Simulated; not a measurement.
# CmO2, r2SCAN: a self-consistent calculation at fixed positions

Program: an electronic-structure code (development build), plane waves with its own PAW datasets. The cell is strained, with displaced atoms. It was generated, and needn't be a real material.

## Input

Lengths are in Å, energies in eV and positions fractional. Keys for the starting density, mixing and convergence are left out.

```yaml
crystal:
  lattice:
    - [-0.028292, 2.699889, 2.657447]
    - [2.68626, -0.063571, 2.692726]
    - [2.662153, 2.711061, -0.039464]
  atoms:
    - { symbol: Cm, position: [0.965697, 0.996699, 0.02989] }
    - { symbol: O, position: [0.22548, 0.24411, 0.257568] }
    - { symbol: O, position: [0.760588, 0.769028, 0.737344] }
kpoints:
  mp_grid: { grid: [6, 6, 6], shift: [0.0, 0.0, 0.5] }
magnetization:
  spin_polarized: false
scf:
  occupations: { method: fermi_dirac }
  lower_state_search: standard
hamiltonian:
  pseudopotentials: { kind: paw }
  xc: r2scan
basis:
  ecutwfc: 500
```

## Result

- Free energy: -17335.6078 eV per cell, -5778.5359 eV per atom (its zero depends on the PAW datasets)
- Energy extrapolated to zero smearing: -17335.5587 eV per cell
- Valence electrons: 30
- k-points at the start of the run: 108
- Spin: not polarised

Electrons near each atom are the smooth valence density's integral over a sphere (radii in Å: Cm 1.40, O 0.95). The spheres may overlap, only waves up to 11 Å⁻¹ are summed, and the values aren't ionic charges.

| Atom | Electrons |
|---|---|
| Cm 1 | 15.49 |
| O 2 | 5.70 |
| O 3 | 5.71 |

Long-wave Fourier components of the smooth valence density, as the integral over the cell of the density times exp(-iG·r), in electrons:

| h k l | d, Å | Re | Im |
|---|---|---|---|
| 0 1 0 | 3.172 | 10.8 | 0.17 |
| 0 0 1 | 3.135 | 9.22 | -1.87 |
| 1 0 0 | 3.118 | 10.7 | 2.16 |
| 1 1 1 | 3.075 | 8.64 | 0.46 |
| 1 0 1 | 2.736 | 0.10 | -0.27 |
| 1 1 0 | 2.694 | -0.06 | 1.97 |
| 0 1 1 | 2.688 | -0.09 | -1.20 |
| 0 1 -1 | 1.947 | 10.8 | 0.73 |
| 1 -1 0 | 1.936 | 10.7 | 1.47 |
| 1 0 -1 | 1.905 | 10.0 | 2.08 |
| 1 2 1 | 1.901 | 10.4 | 0.21 |
| 1 1 2 | 1.899 | 10.4 | -0.49 |
| 2 1 1 | 1.894 | 10.1 | 1.60 |
| 1 -1 1 | 1.666 | 3.43 | 0.02 |

This state isn't known to be the ground state. Spin polarisation was switched off, and a magnetic state may lie much lower.
